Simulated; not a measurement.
# SeSc, a composed functional: a self-consistent calculation at fixed positions

Program: an electronic-structure code (development build), plane waves with its own PAW datasets. The cell is strained, with displaced atoms. It was generated, and needn't be a real material.

## Input

Lengths are in Å, energies in eV and positions fractional. Keys for the starting density, mixing and convergence are left out.

```yaml
crystal:
  lattice:
    - [-0.00334, 2.761056, 2.758666]
    - [2.752659, 0.003301, 2.752024]
    - [2.757446, 2.759202, -0.001486]
  atoms:
    - { symbol: Se, position: [0.496367, 0.464211, 0.524336] }
    - { symbol: Sc, position: [0.98197, 0.00572, 0.011627] }
kpoints:
  mp_grid: { grid: [6, 6, 6], shift: [0.0, 0.0, 0.0] }
magnetization:
  spin_polarized: false
scf:
  occupations: { method: fermi_dirac }
  lower_state_search: "off"
hamiltonian:
  pseudopotentials: { kind: paw }
  xc:
    exchange: { pbe: { weight: 1.0, kappa: 0.919, mu: 0.1799 } }
    correlation: pbe
basis:
  ecutwfc: 420
```

## Result

- Free energy: -7578.0384 eV per cell, -3789.0192 eV per atom (its zero depends on the PAW datasets)
- Energy extrapolated to zero smearing: -7578.0177 eV per cell
- Valence electrons: 27
- k-points at the start of the run: 112
- Spin: not polarised

Electrons near each atom are the smooth valence density's integral over a sphere (radii in Å: Se 1.40, Sc 1.40). The spheres may overlap, only waves up to 11 Å⁻¹ are summed, and the values aren't ionic charges.

| Atom | Electrons |
|---|---|
| Se 1 | 15.22 |
| Sc 2 | 9.55 |

Long-wave Fourier components of the smooth valence density, as the integral over the cell of the density times exp(-iG·r), in electrons:

| h k l | d, Å | Re | Im |
|---|---|---|---|
| 1 0 0 | 3.188 | -4.74 | 0.50 |
| 0 0 1 | 3.185 | -4.58 | 1.25 |
| 1 1 1 | 3.183 | -4.65 | -1.06 |
| 0 1 0 | 3.178 | -4.41 | -2.79 |
| 1 0 1 | 2.759 | 16.0 | -1.09 |
| 0 1 1 | 2.757 | 16.1 | 0.09 |
| 1 1 0 | 2.756 | 15.8 | 2.96 |
| 1 0 -1 | 1.952 | 11.4 | 2.06 |
| 2 1 1 | 1.952 | 11.5 | 1.35 |
| 1 1 2 | 1.950 | 11.5 | -0.71 |
| 1 -1 0 | 1.949 | 11.3 | -0.94 |
| 0 1 -1 | 1.948 | 11.0 | 2.94 |
| 1 2 1 | 1.946 | 11.1 | 2.26 |
| 2 0 1 | 1.664 | -3.29 | 1.13 |

This state isn't known to be the ground state.
